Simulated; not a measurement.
# Fe2Ti2O6, LDA: a self-consistent calculation at fixed positions

Program: an electronic-structure code (development build), plane waves with its own PAW datasets. The cell matches entry 9000906 of the Crystallography Open Database, at 1.008 times its volume per atom.

## Input

Lengths are in Å, energies in eV and positions fractional. Keys for the starting density, mixing and convergence are left out.

```yaml
crystal:
  lattice:
    - [2.5505379, 1.47254918, 4.70686622]
    - [-2.5505379, 1.47254918, 4.70686622]
    - [0.0, -2.94510838, 4.70686622]
  atoms:
    - { symbol: Fe, position: [0.35537, 0.35537, 0.35537] }
    - { symbol: Fe, position: [0.64463, 0.64463, 0.64463] }
    - { symbol: Ti, position: [0.1464, 0.1464, 0.1464] }
    - { symbol: Ti, position: [0.8536, 0.8536, 0.8536] }
    - { symbol: O, position: [0.56249, 0.95095, 0.22174] }
    - { symbol: O, position: [0.22174, 0.56249, 0.95095] }
    - { symbol: O, position: [0.95095, 0.22174, 0.56249] }
    - { symbol: O, position: [0.43751, 0.04905, 0.77826] }
    - { symbol: O, position: [0.77826, 0.43751, 0.04905] }
    - { symbol: O, position: [0.04905, 0.77826, 0.43751] }
kpoints:
  mp_grid: { grid: [4, 4, 4], shift: [0.0, 0.0, 0.0] }
magnetization:
  spin_polarized: true
scf:
  occupations: { method: fermi_dirac }
hamiltonian:
  pseudopotentials: { kind: paw }
  xc: lda
basis:
  ecutwfc: 420
```

## Result

- Free energy: -17079.1388 eV per cell, -1707.9139 eV per atom (its zero depends on the PAW datasets)
- Energy extrapolated to zero smearing: -17079.0615 eV per cell
- Valence electrons: 92
- k-points at the start of the run: 14
- Spin: collinear
- Total spin moment of the cell: about 8.0 μB

Electrons near each atom are the smooth valence density's integral over a sphere (radii in Å: Fe 1.40, Ti 1.40, O 0.95). The spheres may overlap, only waves up to 11 Å⁻¹ are summed, and the values aren't ionic charges. The spin moments are the program's own, from other spheres that don't overlap.

| Atom | Electrons | Spin moment, μB |
|---|---|---|
| Fe 1 | 15.43 | 3.33 |
| Fe 2 | 15.43 | 3.33 |
| Ti 3 | 12.04 | 0.04 |
| Ti 4 | 12.04 | 0.04 |
| O 5 | 5.70 | 0.10 |
| O 6 | 5.70 | 0.10 |
| O 7 | 5.70 | 0.10 |
| O 8 | 5.70 | 0.10 |
| O 9 | 5.70 | 0.10 |
| O 10 | 5.70 | 0.10 |

Long-wave Fourier components of the smooth valence density, as its integral over the cell times exp(-iG·r), in electrons:

| h k l | d, Å | Re | Im |
|---|---|---|---|
| 1 1 1 | 4.707 | 4.43 | 0.00 |
| 0 0 1 | 4.216 | -3.17 | 0.00 |
| 0 1 0 | 4.216 | -3.17 | 0.00 |
| 1 0 0 | 4.216 | -3.17 | 0.00 |
| 1 1 0 | 3.745 | -13.7 | 0.00 |
| 1 0 1 | 3.745 | -13.7 | 0.00 |
| 0 1 1 | 3.745 | -13.7 | 0.00 |
| 1 1 2 | 2.758 | -28.1 | 0.00 |
| 1 2 1 | 2.758 | -28.1 | 0.00 |
| 2 1 1 | 2.758 | -28.1 | 0.00 |
| 0 1 -1 | 2.550 | 21.6 | 0.00 |
| 1 0 -1 | 2.550 | 21.6 | 0.00 |
| 1 -1 0 | 2.550 | 21.6 | 0.00 |
| 2 2 1 | 2.380 | 0.83 | 0.00 |

This state isn't known to be the ground state.
